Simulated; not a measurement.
# Sn2Se6Lu4, a composed functional: a self-consistent calculation at fixed positions

Program: an electronic-structure code (development build), plane waves with its own PAW datasets. The cell is a slab in vacuum. It was generated, and needn't be a real material.

## Input

Lengths are in Å, energies in eV and positions fractional. Keys for the starting density, mixing and convergence are left out.

```yaml
crystal:
  lattice:
    - [7.694314, 0.0, 0.0]
    - [3.319439, -7.626434, 0.0]
    - [0.0, 0.0, 22.24703149]
  atoms:
    - { symbol: Sn, position: [0.133278, 0.80443, 0.39322227] }
    - { symbol: Sn, position: [0.111038, 0.13886, 0.53282977] }
    - { symbol: Se, position: [0.930712, 0.481686, 0.55761567] }
    - { symbol: Se, position: [0.962861, 0.1655, 0.42256062] }
    - { symbol: Se, position: [0.409463, 0.590981, 0.46474639] }
    - { symbol: Se, position: [0.010063, 0.927963, 0.60716361] }
    - { symbol: Se, position: [0.830164, 0.742403, 0.38207345] }
    - { symbol: Se, position: [0.484054, 0.058344, 0.5231714] }
    - { symbol: Lu, position: [0.235768, 0.571339, 0.57042671] }
    - { symbol: Lu, position: [0.536041, 0.257845, 0.42902518] }
    - { symbol: Lu, position: [0.615217, 0.760746, 0.47630853] }
    - { symbol: Lu, position: [0.643136, 0.07308, 0.61792655] }
kpoints:
  mp_grid: { grid: [3, 3, 1], shift: [0.5, 0.5, 0.0] }
magnetization:
  spin_polarized: false
scf:
  occupations: { method: methfessel_paxton, width: 0.0527 }
hamiltonian:
  pseudopotentials: { kind: paw }
  xc:
    exchange: { pbe: { weight: 1.0, kappa: 0.736, mu: 0.1074 } }
    correlation: { pbe: 1.0 }
efield:
  axis: 3
  dipole_correction: true
basis:
  ecutwfc: 420
```

## Result

- Free energy: -102596.8004 eV per cell, -8549.7334 eV per atom (its zero depends on the PAW datasets)
- Energy extrapolated to zero smearing: -102596.7999 eV per cell
- Valence electrons: 224
- k-points at the start of the run: 5
- Spin: not polarised

Electrons near each atom are the smooth valence density's integral over a sphere (radii in Å: Sn 1.40, Se 1.40, Lu 1.40). The spheres may overlap, only waves up to 11 Å⁻¹ are summed, and the values aren't ionic charges.

| Atom | Electrons |
|---|---|
| Sn 1 | 12.14 |
| Sn 2 | 12.23 |
| Se 3 | 14.96 |
| Se 4 | 14.90 |
| Se 5 | 15.29 |
| Se 6 | 15.06 |
| Se 7 | 15.01 |
| Se 8 | 15.36 |
| Lu 9 | 22.70 |
| Lu 10 | 22.71 |
| Lu 11 | 23.01 |
| Lu 12 | 22.88 |

Long-wave Fourier components of the smooth valence density, as its integral over the cell times exp(-iG·r), in electrons:

| h k l | d, Å | Re | Im |
|---|---|---|---|
| 0 0 1 | 22.247 | -196 | 3.39 |
| 0 0 2 | 11.123 | 125 | -4.19 |
| 0 1 0 | 7.626 | 19.4 | 11.7 |
| 0 0 3 | 7.416 | -40.9 | 1.52 |
| 0 1 1 | 7.214 | -3.76 | 0.01 |
| 0 1 -1 | 7.214 | -21.0 | -18.0 |
| 1 0 0 | 7.055 | -10.7 | 10.7 |
| 1 0 1 | 6.725 | 19.4 | -2.77 |
| 1 0 -1 | 6.725 | 8.76 | -9.12 |
| 1 1 0 | 6.674 | 2.98 | 38.9 |
| 1 1 1 | 6.393 | -13.9 | -31.1 |
| 1 1 -1 | 6.393 | 12.9 | -23.1 |
| 0 1 2 | 6.290 | -14.4 | -7.62 |
| 0 1 -2 | 6.290 | 6.29 | 13.9 |

This state isn't known to be the ground state.
